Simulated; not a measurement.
# CrF6Mg, PBE +U with spin-orbit coupling: a self-consistent calculation at fixed positions

Program: an electronic-structure code (development build), plane waves with its own PAW datasets. The cell is strained, with displaced atoms. It was generated, and needn't be a real material.

## Input

Lengths are in Å, energies in eV and positions fractional. Keys for the starting density, mixing and convergence are left out.

```yaml
crystal:
  lattice:
    - [4.999091, -0.001159, 0.061309]
    - [-2.500549, 4.380793, -0.038441]
    - [0.053428, -2.927877, 4.320439]
  atoms:
    - { symbol: Cr, position: [0.997102, 0.984558, 0.005942], spin: 3, spin_axis: [0.01024, -0.56097, 0.82777] }
    - { symbol: F, position: [0.297804, 0.894071, 0.74214] }
    - { symbol: F, position: [0.837127, 0.132587, 0.759655] }
    - { symbol: F, position: [0.652088, 0.522435, 0.783581] }
    - { symbol: F, position: [0.715272, 0.106814, 0.270302] }
    - { symbol: F, position: [0.15147, 0.936427, 0.308712] }
    - { symbol: F, position: [0.292134, 0.442623, 0.217321] }
    - { symbol: Mg, position: [0.512445, 0.00811, 0.521604] }
kpoints:
  mp_grid: { grid: [4, 5, 4], shift: [0.0, 0.0, 0.0] }
magnetization:
  noncollinear: true
  spin_orbit: true
scf:
  occupations: { method: gaussian, width: 0.0675 }
hamiltonian:
  pseudopotentials: { kind: paw_fr }
  xc: pbe
  hubbard:
    projectors: all-electron-ortho-atomic
    sites: [{ species: Cr, l: d, u_eff: 3.2 }]
basis:
  ecutwfc: 420
```

## Result

- Free energy: -10153.0292 eV per cell, -1269.1287 eV per atom (its zero depends on the PAW datasets)
- Energy extrapolated to zero smearing: -10153.0292 eV per cell
- Valence electrons: 66
- k-points at the start of the run: 80
- Spin: spinor wavefunctions
- Total spin moment of the cell: about (-0.5, -1.7, -1.0) μB

Electrons near each atom are the smooth valence density's integral over a sphere (radii in Å: Cr 1.40, F 0.96, Mg 1.40). The spheres may overlap, only waves up to 11 Å⁻¹ are summed, and the values aren't ionic charges. The spin moments are the program's own, under a smooth weight round each atom that overlaps its neighbours', so an atom can show some of a neighbour's spin and they needn't add up to the total.

| Atom | Electrons | Spin moment (x, y, z), μB |
|---|---|---|
| Cr 1 | 14.37 | -0.44, -1.59, -0.97 |
| F 2 | 6.77 | -0.01, -0.05, -0.03 |
| F 3 | 6.76 | -0.01, -0.02, -0.01 |
| F 4 | 6.75 | -0.03, -0.12, -0.07 |
| F 5 | 6.75 | -0.01, -0.05, -0.03 |
| F 6 | 6.70 | -0.01, -0.05, -0.03 |
| F 7 | 6.77 | -0.05, -0.17, -0.10 |
| Mg 8 | 12.00 | 0.00, 0.01, 0.01 |

Eigenvalues of the Hubbard occupation matrices (spin and orbital together):

- Cr 1 3d: 0.09 0.14 0.18 0.24 0.29 0.32 0.33 0.38 0.97 0.97

Long-wave Fourier components of the smooth valence density, as its integral over the cell times exp(-iG·r), in electrons:

| h k l | d, Å | Re | Im |
|---|---|---|---|
| 0 0 1 | 4.314 | 2.42 | 1.19 |
| 0 1 -1 | 4.154 | 1.32 | 1.07 |
| 1 0 0 | 4.140 | 1.20 | 0.33 |
| 1 -1 0 | 4.088 | 0.03 | 0.22 |
| 1 -1 1 | 3.645 | 24.2 | -2.84 |
| 0 1 0 | 3.621 | 25.1 | -2.85 |
| 1 0 -1 | 3.573 | 23.9 | 4.85 |
| 1 0 1 | 2.619 | 6.03 | -2.46 |
| 0 1 -2 | 2.607 | 9.62 | 2.10 |
| 1 -1 -1 | 2.566 | 12.2 | 4.43 |
| 1 -2 1 | 2.522 | 1.23 | -3.94 |
| 1 1 -1 | 2.521 | -1.40 | -1.24 |
| 2 -1 0 | 2.499 | 6.84 | -2.24 |
| 1 -1 2 | 2.246 | 7.99 | -0.68 |

This state isn't known to be the ground state.
